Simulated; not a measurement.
# Au2As4O8, a composed functional: a self-consistent calculation at fixed positions

Program: an electronic-structure code (development build), plane waves with its own PAW datasets. The cell is a known structure type with other elements put in, at an estimated volume. It was generated, and needn't be a real material.

## Input

Lengths are in Å, energies in eV and positions fractional. Keys for the starting density, mixing and convergence are left out.

```yaml
crystal:
  lattice:
    - [-8.337566, 0.0, 0.0]
    - [0.0, 0.0, 5.075463]
    - [0.0, 4.581529, 2.537731]
  atoms:
    - { symbol: Au, position: [0.75, 0.9697, 0.0564] }
    - { symbol: Au, position: [0.25, 0.0261, 0.9436] }
    - { symbol: As, position: [0.9476, 0.2871, 0.3452] }
    - { symbol: As, position: [0.0524, 0.6323, 0.6548] }
    - { symbol: As, position: [0.5524, 0.2871, 0.3452] }
    - { symbol: As, position: [0.4476, 0.6323, 0.6548] }
    - { symbol: O, position: [0.9405, 0.631, 0.3652] }
    - { symbol: O, position: [0.0595, 0.9962, 0.6348] }
    - { symbol: O, position: [0.5595, 0.631, 0.3652] }
    - { symbol: O, position: [0.4405, 0.9962, 0.6348] }
    - { symbol: O, position: [0.0, 0.3257, 0.0] }
    - { symbol: O, position: [0.5, 0.3257, 0.0] }
    - { symbol: O, position: [0.75, 0.1309, 0.3812] }
    - { symbol: O, position: [0.25, 0.5121, 0.6188] }
kpoints:
  mp_grid: { grid: [2, 4, 4], shift: [0.5, 0.0, 0.5] }
magnetization:
  spin_polarized: false
scf:
  occupations: { method: gaussian, width: 0.0112 }
  lower_state_search: "off"
hamiltonian:
  pseudopotentials: { kind: paw }
  xc: { exchange: rpbe, correlation: pbe }
basis:
  ecutwfc: 420
```

## Result

- Free energy: -50308.2471 eV per cell, -3593.4462 eV per atom (its zero depends on the PAW datasets)
- Energy extrapolated to zero smearing: -50308.2471 eV per cell
- Valence electrons: 146
- k-points at the start of the run: 6
- Spin: not polarised

Electrons near each atom are the smooth valence density's integral over a sphere (radii in Å: Au 1.40, As 1.40, O 0.95). The spheres may overlap, only waves up to 11 Å⁻¹ are summed, and the values aren't ionic charges.

| Atom | Electrons |
|---|---|
| Au 1 | 17.79 |
| Au 2 | 17.79 |
| As 3 | 15.69 |
| As 4 | 15.69 |
| As 5 | 15.69 |
| As 6 | 15.69 |
| O 7 | 5.81 |
| O 8 | 5.81 |
| O 9 | 5.81 |
| O 10 | 5.81 |
| O 11 | 5.82 |
| O 12 | 5.82 |
| O 13 | 5.83 |
| O 14 | 5.83 |

Long-wave Fourier components of the smooth valence density, as its integral over the cell times exp(-iG·r), in electrons:

| h k l | d, Å | Re | Im |
|---|---|---|---|
| 0 0 1 | 4.582 | -9.67 | 0.00 |
| 0 1 1 | 4.440 | 5.02 | -9.97 |
| 0 1 0 | 4.440 | 5.02 | -9.97 |
| 2 0 0 | 4.169 | 22.7 | 0.00 |
| 1 0 1 | 4.015 | 34.6 | 0.00 |
| 1 0 -1 | 4.015 | -34.6 | 0.00 |
| 1 1 1 | 3.919 | -9.05 | -5.46 |
| 1 -1 -1 | 3.919 | 9.05 | -5.46 |
| 1 1 0 | 3.919 | 9.05 | 5.46 |
| 1 -1 0 | 3.919 | -9.05 | 5.46 |
| 2 0 1 | 3.083 | -33.6 | 0.00 |
| 2 0 -1 | 3.083 | -33.6 | 0.00 |
| 2 1 0 | 3.039 | -38.3 | -4.08 |
| 2 1 1 | 3.039 | -38.3 | -4.08 |

This state isn't known to be the ground state.
